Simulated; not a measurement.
# In4As3K, RPBE: a self-consistent calculation at fixed positions

Program: an electronic-structure code (development build), plane waves with its own PAW datasets. The cell is a known structure type with other elements put in, then strained and with its atoms displaced. It was generated, and needn't be a real material.

## Input

Lengths are in Å, energies in eV and positions fractional. Keys for the starting density, mixing and convergence are left out.

```yaml
crystal:
  lattice:
    - [2.312599, 4.001857, -0.032515]
    - [-2.350116, 4.023517, -0.074984]
    - [0.126195, -2.841272, 12.621123]
  atoms:
    - { symbol: In, position: [0.090079, 0.070254, 0.262304] }
    - { symbol: In, position: [0.911165, 0.933578, 0.732223] }
    - { symbol: In, position: [0.265326, 0.300194, 0.895337] }
    - { symbol: In, position: [0.687879, 0.697151, 0.093122] }
    - { symbol: As, position: [0.230777, 0.237291, 0.680552] }
    - { symbol: As, position: [0.753539, 0.770515, 0.315026] }
    - { symbol: As, position: [0.014799, 0.99347, 0.008154] }
    - { symbol: K, position: [0.516508, 0.520304, 0.502534] }
kpoints:
  mp_grid: { grid: [5, 5, 2], shift: [0.5, 0.0, 0.5] }
magnetization:
  spin_polarized: false
scf:
  occupations: { method: fermi_dirac }
  lower_state_search: "off"
hamiltonian:
  pseudopotentials: { kind: paw }
  xc: rpbe
basis:
  ecutwfc: 420
```

## Result

- Free energy: -38553.6699 eV per cell, -4819.2087 eV per atom (its zero depends on the PAW datasets)
- Energy extrapolated to zero smearing: -38553.5940 eV per cell
- Valence electrons: 106
- k-points at the start of the run: 25
- Spin: not polarised

Electrons near each atom are the smooth valence density's integral over a sphere (radii in Å: In 1.40, As 1.40, K 1.40). The spheres may overlap, only waves up to 11 Å⁻¹ are summed, and the values aren't ionic charges.

| Atom | Electrons |
|---|---|
| In 1 | 11.41 |
| In 2 | 11.43 |
| In 3 | 11.39 |
| In 4 | 11.39 |
| As 5 | 14.05 |
| As 6 | 14.02 |
| As 7 | 13.89 |
| K 8 | 7.83 |

Long-wave Fourier components of the smooth valence density, as its integral over the cell times exp(-iG·r), in electrons:

| h k l | d, Å | Re | Im |
|---|---|---|---|
| 0 0 1 | 12.580 | 12.0 | -0.08 |
| 0 0 2 | 6.290 | -11.7 | -2.36 |
| 0 0 3 | 4.194 | 28.4 | -0.90 |
| 0 1 0 | 4.011 | 19.1 | 0.95 |
| 1 1 -1 | 4.000 | 19.1 | 0.08 |
| 1 0 0 | 3.994 | 18.6 | -1.08 |
| 0 1 -1 | 3.980 | -13.5 | 1.47 |
| 1 0 -1 | 3.926 | -9.89 | -3.54 |
| 1 1 0 | 3.903 | -10.6 | -5.11 |
| 1 1 -2 | 3.727 | 27.0 | 0.30 |
| 1 0 1 | 3.698 | 32.8 | -0.03 |
| 0 1 1 | 3.681 | 33.2 | -0.98 |
| 0 1 -2 | 3.610 | -13.8 | 3.24 |
| 1 0 -2 | 3.542 | -12.1 | 0.20 |

This state isn't known to be the ground state.
